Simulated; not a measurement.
# V2Mn2O6, PBE +U: a self-consistent calculation at fixed positions

Program: an electronic-structure code (development build), plane waves with its own PAW datasets. The cell is a known structure type with other elements put in, at an estimated volume. It was generated, and needn't be a real material.

## Input

Lengths are in Å, energies in eV and positions fractional. Keys for the starting density, mixing and convergence are left out.

```yaml
crystal:
  lattice:
    - [5.18805948, 0.0, 0.0]
    - [2.59402924, -4.91154548, 0.0]
    - [0.0, 0.0, -5.13707097]
  atoms:
    - { symbol: V, position: [0.3263, 0.3474, 0.0] }
    - { symbol: V, position: [0.6737, 0.6526, 0.0] }
    - { symbol: Mn, position: [0.1887, 0.6226, 0.5] }
    - { symbol: Mn, position: [0.8113, 0.3774, 0.5] }
    - { symbol: O, position: [0.5, 0.5, 0.752] }
    - { symbol: O, position: [0.0, 0.5, 0.248] }
    - { symbol: O, position: [0.5, 0.5, 0.248] }
    - { symbol: O, position: [0.0, 0.5, 0.752] }
    - { symbol: O, position: [0.0, 0.0, 0.5] }
    - { symbol: O, position: [0.5, 0.0, 0.0] }
kpoints:
  mp_grid: { grid: [4, 4, 4], shift: [0.0, 0.0, 0.5] }
magnetization:
  spin_polarized: true
scf:
  occupations: { method: fermi_dirac }
hamiltonian:
  pseudopotentials: { kind: paw }
  xc: pbe
  hubbard:
    projectors: all-electron-ortho-atomic
    sites:
      - { species: Mn, l: d, u_eff: 6.79 }
      - { species: V, l: d, u_eff: 6.87 }
basis:
  ecutwfc: 420
```

## Result

- Free energy: -17014.1592 eV per cell, -1701.4159 eV per atom (its zero depends on the PAW datasets)
- Energy extrapolated to zero smearing: -17014.1141 eV per cell
- Valence electrons: 92
- k-points at the start of the run: 14
- Spin: collinear
- Total spin moment of the cell: about 12.0 μB

Electrons near each atom are the smooth valence density's integral over a sphere (radii in Å: V 1.40, Mn 1.40, O 0.95). The spheres may overlap, only waves up to 11 Å⁻¹ are summed, and the values aren't ionic charges. The spin moments are the program's own, from other spheres that don't overlap.

| Atom | Electrons | Spin moment, μB |
|---|---|---|
| V 1 | 13.37 | 1.29 |
| V 2 | 13.37 | 1.29 |
| Mn 3 | 15.40 | 3.63 |
| Mn 4 | 15.40 | 3.63 |
| O 5 | 5.87 | -0.07 |
| O 6 | 5.87 | -0.07 |
| O 7 | 5.87 | -0.07 |
| O 8 | 5.87 | -0.07 |
| O 9 | 5.68 | -0.17 |
| O 10 | 5.89 | -0.20 |

Long-wave Fourier components of the smooth valence density, as the integral over the cell of the density times exp(-iG·r), in electrons:

| h k l | d, Å | Re | Im |
|---|---|---|---|
| 0 0 1 | 5.137 | -4.14 | 0.00 |
| 0 1 0 | 4.912 | -41.0 | 0.00 |
| 0 1 1 | 3.550 | 5.30 | 0.00 |
| 0 1 -1 | 3.550 | 5.30 | 0.00 |
| 1 0 1 | 3.422 | -26.3 | 0.00 |
| 1 0 -1 | 3.422 | -26.3 | 0.00 |
| 1 1 1 | 3.422 | -26.3 | 0.00 |
| 1 1 -1 | 3.422 | -26.3 | 0.00 |
| 1 2 0 | 2.769 | -2.46 | 0.00 |
| 1 -1 0 | 2.769 | -2.46 | 0.00 |
| 2 1 0 | 2.594 | 25.2 | 0.00 |
| 0 0 2 | 2.568 | 24.8 | 0.00 |
| 0 2 0 | 2.456 | 19.4 | 0.00 |
| 1 2 1 | 2.437 | 22.7 | 0.00 |

This state isn't known to be the ground state.
